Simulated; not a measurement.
# Bi4Co4O12, PBE +U: a self-consistent calculation at fixed positions

Program: an electronic-structure code (development build), plane waves with its own PAW datasets. The cell is a known structure type with other elements put in, at an estimated volume. It was generated, and needn't be a real material.

## Input

Lengths are in Å, energies in eV and positions fractional. Keys for the starting density, mixing and convergence are left out.

```yaml
crystal:
  lattice:
    - [2.76838504, 4.79497376, 0.0]
    - [-2.76838504, 4.79497376, 0.0]
    - [0.0, -6.39329109, 9.19005298]
  atoms:
    - { symbol: Bi, position: [0.0, 0.0, 0.0] }
    - { symbol: Bi, position: [0.0, 0.0, 0.5] }
    - { symbol: Bi, position: [0.5, 0.5, 0.25] }
    - { symbol: Bi, position: [0.5, 0.5, 0.75] }
    - { symbol: Co, position: [0.22236, 0.22236, 0.33354] }
    - { symbol: Co, position: [0.22236, 0.22236, 0.83354] }
    - { symbol: Co, position: [0.72236, 0.72236, 0.08354] }
    - { symbol: Co, position: [0.72236, 0.72236, 0.58354] }
    - { symbol: O, position: [0.40324, 0.52224, 0.43151] }
    - { symbol: O, position: [0.40324, 0.52224, 0.93151] }
    - { symbol: O, position: [0.93754, 0.40324, 0.43151] }
    - { symbol: O, position: [0.93754, 0.40324, 0.93151] }
    - { symbol: O, position: [0.52224, 0.93754, 0.43151] }
    - { symbol: O, position: [0.52224, 0.93754, 0.93151] }
    - { symbol: O, position: [0.43754, 0.02224, 0.18151] }
    - { symbol: O, position: [0.43754, 0.02224, 0.68151] }
    - { symbol: O, position: [0.02224, 0.90324, 0.18151] }
    - { symbol: O, position: [0.02224, 0.90324, 0.68151] }
    - { symbol: O, position: [0.90324, 0.43754, 0.18151] }
    - { symbol: O, position: [0.90324, 0.43754, 0.68151] }
kpoints:
  mp_grid: { grid: [4, 4, 2], shift: [0.0, 0.0, 0.0] }
magnetization:
  spin_polarized: true
scf:
  occupations: { method: fermi_dirac }
hamiltonian:
  pseudopotentials: { kind: paw }
  xc: pbe
  hubbard:
    projectors: all-electron-ortho-atomic
    sites: [{ species: Co, l: d, u_eff: 4.87 }]
basis:
  ecutwfc: 420
```

## Result

- Free energy: -76881.4800 eV per cell, -3844.0740 eV per atom (its zero depends on the PAW datasets)
- Energy extrapolated to zero smearing: -76881.3688 eV per cell
- Valence electrons: 200
- k-points at the start of the run: 20 (the crystal's symmetry wasn't imposed)
- Spin: collinear
- Total spin moment of the cell: about 8.2 μB

Electrons near each atom are the smooth valence density's integral over a sphere (radii in Å: Bi 1.40, Co 1.39, O 0.95). The spheres may overlap, only waves up to 11 Å⁻¹ are summed, and the values aren't ionic charges. The spin moments are the program's own, from other spheres that don't overlap.

| Atom | Electrons | Spin moment, μB |
|---|---|---|
| Bi 1 | 12.64 | 0.00 |
| Bi 2 | 12.64 | 0.00 |
| Bi 3 | 12.64 | 0.00 |
| Bi 4 | 12.64 | 0.00 |
| Co 5 | 17.01 | 2.15 |
| Co 6 | 17.01 | 2.15 |
| Co 7 | 17.01 | 2.15 |
| Co 8 | 17.01 | 2.15 |
| O 9 | 5.65 | -0.11 |
| O 10 | 5.65 | -0.11 |
| O 11 | 5.65 | -0.11 |
| O 12 | 5.65 | -0.11 |
| O 13 | 5.65 | -0.11 |
| O 14 | 5.65 | -0.11 |
| O 15 | 5.65 | -0.11 |
| O 16 | 5.65 | -0.11 |
| O 17 | 5.65 | -0.11 |
| O 18 | 5.65 | -0.11 |
| O 19 | 5.65 | -0.11 |
| O 20 | 5.65 | -0.11 |

Long-wave Fourier components of the smooth valence density, as the integral over the cell of the density times exp(-iG·r), in electrons:

| h k l | d, Å | Re | Im |
|---|---|---|---|
| 0 1 -2 | 3.936 | -25.2 | 31.9 |
| 1 0 -2 | 3.936 | -25.2 | 31.9 |
| 1 1 0 | 3.936 | -25.2 | -31.9 |
| 0 1 2 | 2.799 | 56.6 | 18.9 |
| 1 0 2 | 2.799 | 56.6 | 18.9 |
| 1 1 -4 | 2.799 | 56.6 | -18.9 |
| 1 -1 0 | 2.768 | 57.4 | 0.00 |
| 1 2 -2 | 2.768 | 57.4 | 0.00 |
| 2 1 -2 | 2.768 | 57.4 | 0.00 |
| 1 -1 2 | 2.371 | -15.8 | 13.5 |
| 1 -1 -2 | 2.371 | 15.8 | 13.5 |
| 1 2 0 | 2.371 | -15.8 | 13.5 |
| 2 1 0 | 2.371 | 15.8 | -13.5 |
| 1 2 -4 | 2.371 | 15.8 | 13.5 |

This state isn't known to be the ground state.
